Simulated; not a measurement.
# Cu6As4, PBE: a self-consistent calculation at fixed positions

Program: an electronic-structure code (development build), plane waves with its own PAW datasets. The cell is a known structure type with other elements put in, at an estimated volume. It was generated, and needn't be a real material.

## Input

Lengths are in Å, energies in eV and positions fractional. Keys for the starting density, mixing and convergence are left out.

```yaml
crystal:
  lattice:
    - [5.978142, 0.0, 0.0]
    - [0.0, 5.978142, 0.0]
    - [0.0, 0.0, 5.978142]
  atoms:
    - { symbol: Cu, position: [0.0, 0.5, 0.5] }
    - { symbol: Cu, position: [0.0, 0.5, 0.0] }
    - { symbol: Cu, position: [0.5, 0.0, 0.5] }
    - { symbol: Cu, position: [0.0, 0.0, 0.5] }
    - { symbol: Cu, position: [0.5, 0.0, 0.0] }
    - { symbol: Cu, position: [0.5, 0.5, 0.0] }
    - { symbol: As, position: [0.25, 0.25, 0.25] }
    - { symbol: As, position: [0.25, 0.75, 0.75] }
    - { symbol: As, position: [0.75, 0.75, 0.25] }
    - { symbol: As, position: [0.75, 0.25, 0.75] }
kpoints:
  mp_grid: { grid: [3, 3, 3], shift: [0.5, 0.5, 0.5] }
magnetization:
  spin_polarized: false
scf:
  occupations: { method: cold, width: 0.0211 }
  lower_state_search: "off"
hamiltonian:
  pseudopotentials: { kind: paw }
  xc: pbe
basis:
  ecutwfc: 420
```

## Result

- Free energy: -59172.5044 eV per cell, -5917.2504 eV per atom (its zero depends on the PAW datasets)
- Energy extrapolated to zero smearing: -59172.5035 eV per cell
- Valence electrons: 174
- k-points at the start of the run: 4
- Spin: not polarised

Electrons near each atom are the smooth valence density's integral over a sphere (radii in Å: Cu 1.40, As 1.40). The spheres may overlap, only waves up to 11 Å⁻¹ are summed, and the values aren't ionic charges.

| Atom | Electrons |
|---|---|
| Cu 1 | 18.34 |
| Cu 2 | 18.34 |
| Cu 3 | 18.34 |
| Cu 4 | 18.34 |
| Cu 5 | 18.34 |
| Cu 6 | 18.34 |
| As 7 | 14.01 |
| As 8 | 14.01 |
| As 9 | 14.01 |
| As 10 | 14.01 |

Long-wave Fourier components of the smooth valence density, as its integral over the cell times exp(-iG·r), in electrons:

| h k l | d, Å | Re | Im |
|---|---|---|---|
| 0 1 1 | 4.227 | -32.6 | 0.00 |
| 0 1 -1 | 4.227 | -32.6 | 0.00 |
| 1 0 1 | 4.227 | -32.6 | 0.00 |
| 1 0 -1 | 4.227 | -32.6 | 0.00 |
| 1 1 0 | 4.227 | -32.6 | 0.00 |
| 1 -1 0 | 4.227 | -32.6 | 0.00 |
| 1 1 1 | 3.451 | 0.00 | 43.4 |
| 1 1 -1 | 3.451 | 0.00 | -43.4 |
| 1 -1 1 | 3.451 | 0.00 | -43.4 |
| 1 -1 -1 | 3.451 | 0.00 | 43.4 |
| 0 0 2 | 2.989 | 47.1 | 0.00 |
| 0 2 0 | 2.989 | 47.1 | 0.00 |
| 2 0 0 | 2.989 | 47.1 | 0.00 |
| 1 1 2 | 2.441 | -26.0 | 0.00 |

This state isn't known to be the ground state.
